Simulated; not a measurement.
# Ru2B4, PBE: a self-consistent calculation at fixed positions

Program: an electronic-structure code (development build), plane waves with its own PAW datasets. The cell is a known structure type with other elements put in, then strained and with its atoms displaced. It was generated, and needn't be a real material.

## Input

Lengths are in Å, energies in eV and positions fractional. Keys for the starting density, mixing and convergence are left out.

```yaml
crystal:
  lattice:
    - [4.690077, -0.043504, 0.008108]
    - [-0.026675, 2.917441, 0.017959]
    - [0.00709, 0.025612, 4.178266]
  atoms:
    - { symbol: Ru, position: [0.278126, 0.255703, 0.178699] }
    - { symbol: Ru, position: [0.766251, 0.761599, 0.879069] }
    - { symbol: B, position: [0.10838, 0.221785, 0.661065] }
    - { symbol: B, position: [0.449104, 0.235977, 0.670376] }
    - { symbol: B, position: [0.530897, 0.734332, 0.357372] }
    - { symbol: B, position: [0.931049, 0.697216, 0.364297] }
kpoints:
  mp_grid: { grid: [4, 6, 4], shift: [0.0, 0.5, 0.0] }
magnetization:
  spin_polarized: false
scf:
  occupations: { method: fermi_dirac }
  lower_state_search: "off"
hamiltonian:
  pseudopotentials: { kind: paw }
  xc: pbe
basis:
  ecutwfc: 420
```

## Result

- Free energy: -12381.3949 eV per cell, -2063.5658 eV per atom (its zero depends on the PAW datasets)
- Energy extrapolated to zero smearing: -12381.3622 eV per cell
- Valence electrons: 44
- k-points at the start of the run: 48
- Spin: not polarised

Electrons near each atom are the smooth valence density's integral over a sphere (radii in Å: Ru 1.40, B 1.15). The spheres may overlap, only waves up to 11 Å⁻¹ are summed, and the values aren't ionic charges.

| Atom | Electrons |
|---|---|
| Ru 1 | 15.80 |
| Ru 2 | 15.45 |
| B 3 | 3.18 |
| B 4 | 3.30 |
| B 5 | 3.32 |
| B 6 | 2.94 |

Long-wave Fourier components of the smooth valence density, as its integral over the cell times exp(-iG·r), in electrons:

| h k l | d, Å | Re | Im |
|---|---|---|---|
| 1 0 0 | 4.689 | -1.51 | -0.57 |
| 0 0 1 | 4.178 | 9.50 | -2.18 |
| 1 0 1 | 3.125 | -13.8 | 5.29 |
| 1 0 -1 | 3.114 | 13.9 | 0.93 |
| 0 1 0 | 2.917 | 0.15 | -0.13 |
| 1 -1 0 | 2.498 | 17.1 | -1.67 |
| 1 1 0 | 2.457 | -16.8 | 2.78 |
| 0 1 1 | 2.406 | -8.79 | 3.20 |
| 0 1 -1 | 2.378 | 9.48 | 0.90 |
| 2 0 0 | 2.345 | -11.9 | 4.06 |
| 1 -1 -1 | 2.152 | 7.34 | 0.51 |
| 1 -1 1 | 2.136 | 6.36 | -1.36 |
| 1 1 1 | 2.129 | -6.32 | 2.61 |
| 1 1 -1 | 2.106 | -6.71 | 0.32 |

This state isn't known to be the ground state.
